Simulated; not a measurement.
# Cd2Ca2Pb2, revPBE: a self-consistent calculation at fixed positions

Program: an electronic-structure code (development build), plane waves with its own PAW datasets. The cell is a known structure type with other elements put in, at an estimated volume. It was generated, and needn't be a real material.

## Input

Lengths are in Å, energies in eV and positions fractional. Keys for the starting density, mixing and convergence are left out.

```yaml
crystal:
  lattice:
    - [4.815771, 0.0, 0.0]
    - [-2.407885, 4.170581, 0.0]
    - [0.0, 0.0, 7.22709]
  atoms:
    - { symbol: Cd, position: [0.3333, 0.6667, 0.25] }
    - { symbol: Cd, position: [0.6666, 0.3333, 0.75] }
    - { symbol: Ca, position: [0.0, 0.0, 0.0] }
    - { symbol: Ca, position: [0.0, 0.0, 0.5] }
    - { symbol: Pb, position: [0.3333, 0.6667, 0.75] }
    - { symbol: Pb, position: [0.6666, 0.3333, 0.25] }
kpoints:
  mp_grid: { grid: [4, 4, 3], shift: [0.0, 0.0, 0.5] }
magnetization:
  spin_polarized: false
scf:
  occupations: { method: fermi_dirac, width: 0.0438 }
  lower_state_search: "off"
hamiltonian:
  pseudopotentials: { kind: paw }
  xc: revpbe
basis:
  ecutwfc: 420
```

## Result

- Free energy: -43996.1573 eV per cell, -7332.6929 eV per atom (its zero depends on the PAW datasets)
- Energy extrapolated to zero smearing: -43996.1472 eV per cell
- Valence electrons: 88
- k-points at the start of the run: 14
- Spin: not polarised

Electrons near each atom are the smooth valence density's integral over a sphere (radii in Å: Cd 1.40, Ca 1.40, Pb 1.40). The spheres may overlap, only waves up to 11 Å⁻¹ are summed, and the values aren't ionic charges.

| Atom | Electrons |
|---|---|
| Cd 1 | 18.90 |
| Cd 2 | 18.90 |
| Ca 3 | 8.50 |
| Ca 4 | 8.50 |
| Pb 5 | 12.26 |
| Pb 6 | 12.26 |

Long-wave Fourier components of the smooth valence density, as the integral over the cell of the density times exp(-iG·r), in electrons:

| h k l | d, Å | Re | Im |
|---|---|---|---|
| 0 1 0 | 4.171 | -11.9 | 0.00 |
| 1 -1 0 | 4.171 | -11.9 | -0.01 |
| 1 0 0 | 4.171 | -11.9 | -0.01 |
| 0 0 2 | 3.614 | -35.0 | 0.00 |
| 0 1 1 | 3.612 | 10.5 | 0.00 |
| 0 1 -1 | 3.612 | -10.5 | 0.00 |
| 1 -1 1 | 3.612 | 10.5 | 0.00 |
| 1 -1 -1 | 3.612 | -10.5 | 0.00 |
| 1 0 1 | 3.612 | -10.5 | 0.00 |
| 1 0 -1 | 3.612 | 10.5 | 0.00 |
| 0 1 2 | 2.731 | 29.6 | 0.00 |
| 0 1 -2 | 2.731 | 29.6 | 0.00 |
| 1 0 2 | 2.731 | 29.6 | 0.01 |
| 1 0 -2 | 2.731 | 29.6 | 0.01 |

This state isn't known to be the ground state.
